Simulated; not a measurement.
# La2B4Ge4, PBEsol: a self-consistent calculation at fixed positions

Program: an electronic-structure code (development build), plane waves with its own PAW datasets. The cell is a known structure type with other elements put in, then strained and with its atoms displaced. It was generated, and needn't be a real material.

## Input

Lengths are in Å, energies in eV and positions fractional. Keys for the starting density, mixing and convergence are left out.

```yaml
crystal:
  lattice:
    - [5.883484, -0.018207, -0.009086]
    - [-0.018207, 6.039082, -0.024245]
    - [-0.006658, -0.017767, 4.380159]
  atoms:
    - { symbol: La, position: [0.015516, 0.982214, 0.007254] }
    - { symbol: La, position: [0.513958, 0.512949, 0.904781] }
    - { symbol: B, position: [0.364279, 0.86925, 0.473941] }
    - { symbol: B, position: [0.107716, 0.389168, 0.455479] }
    - { symbol: B, position: [0.641062, 0.148397, 0.518368] }
    - { symbol: B, position: [0.837667, 0.642754, 0.495268] }
    - { symbol: Ge, position: [0.171925, 0.672231, 0.480444] }
    - { symbol: Ge, position: [0.340234, 0.171824, 0.51572] }
    - { symbol: Ge, position: [0.845879, 0.326412, 0.484822] }
    - { symbol: Ge, position: [0.660981, 0.853912, 0.502253] }
kpoints:
  mp_grid: { grid: [3, 3, 4], shift: [0.0, 0.5, 0.5] }
magnetization:
  spin_polarized: false
scf:
  occupations: { method: gaussian, width: 0.1194 }
  lower_state_search: "off"
hamiltonian:
  pseudopotentials: { kind: paw }
  xc: pbesol
basis:
  ecutwfc: 420
```

## Result

- Free energy: -29934.9126 eV per cell, -2993.4913 eV per atom (its zero depends on the PAW datasets)
- Energy extrapolated to zero smearing: -29934.8969 eV per cell
- Valence electrons: 90
- k-points at the start of the run: 18
- Spin: not polarised

Electrons near each atom are the smooth valence density's integral over a sphere (radii in Å: La 1.40, B 1.15, Ge 1.40). The spheres may overlap, only waves up to 11 Å⁻¹ are summed, and the values aren't ionic charges.

| Atom | Electrons |
|---|---|
| La 1 | 8.30 |
| La 2 | 8.31 |
| B 3 | 4.03 |
| B 4 | 4.01 |
| B 5 | 4.13 |
| B 6 | 3.65 |
| Ge 7 | 14.46 |
| Ge 8 | 14.19 |
| Ge 9 | 14.75 |
| Ge 10 | 14.64 |

Long-wave Fourier components of the smooth valence density, as its integral over the cell times exp(-iG·r), in electrons:

| h k l | d, Å | Re | Im |
|---|---|---|---|
| 0 1 0 | 6.039 | 1.56 | 0.62 |
| 1 0 0 | 5.883 | -0.38 | -0.15 |
| 0 0 1 | 4.380 | -42.6 | 1.50 |
| 1 -1 0 | 4.227 | -4.59 | 0.66 |
| 1 1 0 | 4.201 | -2.01 | -0.01 |
| 0 1 -1 | 3.559 | -1.51 | 2.93 |
| 0 1 1 | 3.532 | 0.39 | 0.49 |
| 1 0 -1 | 3.519 | 1.81 | 5.19 |
| 1 0 1 | 3.508 | 0.77 | -5.51 |
| 1 -1 1 | 3.047 | 22.6 | 2.32 |
| 1 1 -1 | 3.044 | 19.2 | -1.72 |
| 1 -1 -1 | 3.036 | 20.2 | -7.54 |
| 1 1 1 | 3.020 | 19.1 | -0.98 |
| 0 2 0 | 3.019 | -12.0 | 1.56 |

This state isn't known to be the ground state.
